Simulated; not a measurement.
# Ge2Sm, PBE: a self-consistent calculation at fixed positions

Program: an electronic-structure code (development build), plane waves with its own PAW datasets. The cell is a known structure type with other elements put in, then strained and with its atoms displaced. It was generated, and needn't be a real material.

## Input

Lengths are in Å, energies in eV and positions fractional. Keys for the starting density, mixing and convergence are left out.

```yaml
crystal:
  lattice:
    - [4.040769, 0.01197, -0.031183]
    - [-2.010018, 3.469852, -0.040597]
    - [-0.03362, -0.06995, 4.601405]
  atoms:
    - { symbol: Ge, position: [0.305571, 0.671753, 0.505276] }
    - { symbol: Ge, position: [0.679827, 0.327477, 0.492552] }
    - { symbol: Sm, position: [0.997542, 0.016374, 0.996324] }
kpoints:
  mp_grid: { grid: [5, 5, 4], shift: [0.5, 0.0, 0.0] }
magnetization:
  spin_polarized: false
scf:
  occupations: { method: fermi_dirac, width: 0.0574 }
  lower_state_search: "off"
hamiltonian:
  pseudopotentials: { kind: paw }
  xc: pbe
basis:
  ecutwfc: 420
```

## Result

- Free energy: -16830.7118 eV per cell, -5610.2373 eV per atom (its zero depends on the PAW datasets)
- Energy extrapolated to zero smearing: -16830.5733 eV per cell
- Valence electrons: 44
- k-points at the start of the run: 51
- Spin: not polarised

Electrons near each atom are the smooth valence density's integral over a sphere (radii in Å: Ge 1.40, Sm 1.40). The spheres may overlap, only waves up to 11 Å⁻¹ are summed, and the values aren't ionic charges.

| Atom | Electrons |
|---|---|
| Ge 1 | 13.36 |
| Ge 2 | 13.37 |
| Sm 3 | 13.72 |

Long-wave Fourier components of the smooth valence density, as its integral over the cell times exp(-iG·r), in electrons:

| h k l | d, Å | Re | Im |
|---|---|---|---|
| 0 0 1 | 4.599 | -11.5 | 0.12 |
| 1 0 0 | 3.501 | 1.81 | -0.22 |
| 1 -1 0 | 3.484 | -3.51 | 0.59 |
| 0 1 0 | 3.474 | -0.07 | -1.04 |
| 1 0 -1 | 2.825 | 14.6 | 0.19 |
| 0 1 -1 | 2.815 | 17.5 | -1.06 |
| 1 -1 1 | 2.781 | 19.0 | 1.69 |
| 1 -1 -1 | 2.774 | 20.2 | 1.21 |
| 1 0 1 | 2.748 | 15.6 | 0.71 |
| 0 1 1 | 2.732 | 15.7 | -0.55 |
| 0 0 2 | 2.300 | 22.4 | 0.51 |
| 2 -1 0 | 2.020 | 19.2 | 1.95 |
| 1 1 0 | 2.014 | 19.7 | 0.25 |
| 1 -2 0 | 2.005 | 19.3 | 1.72 |

This state isn't known to be the ground state.
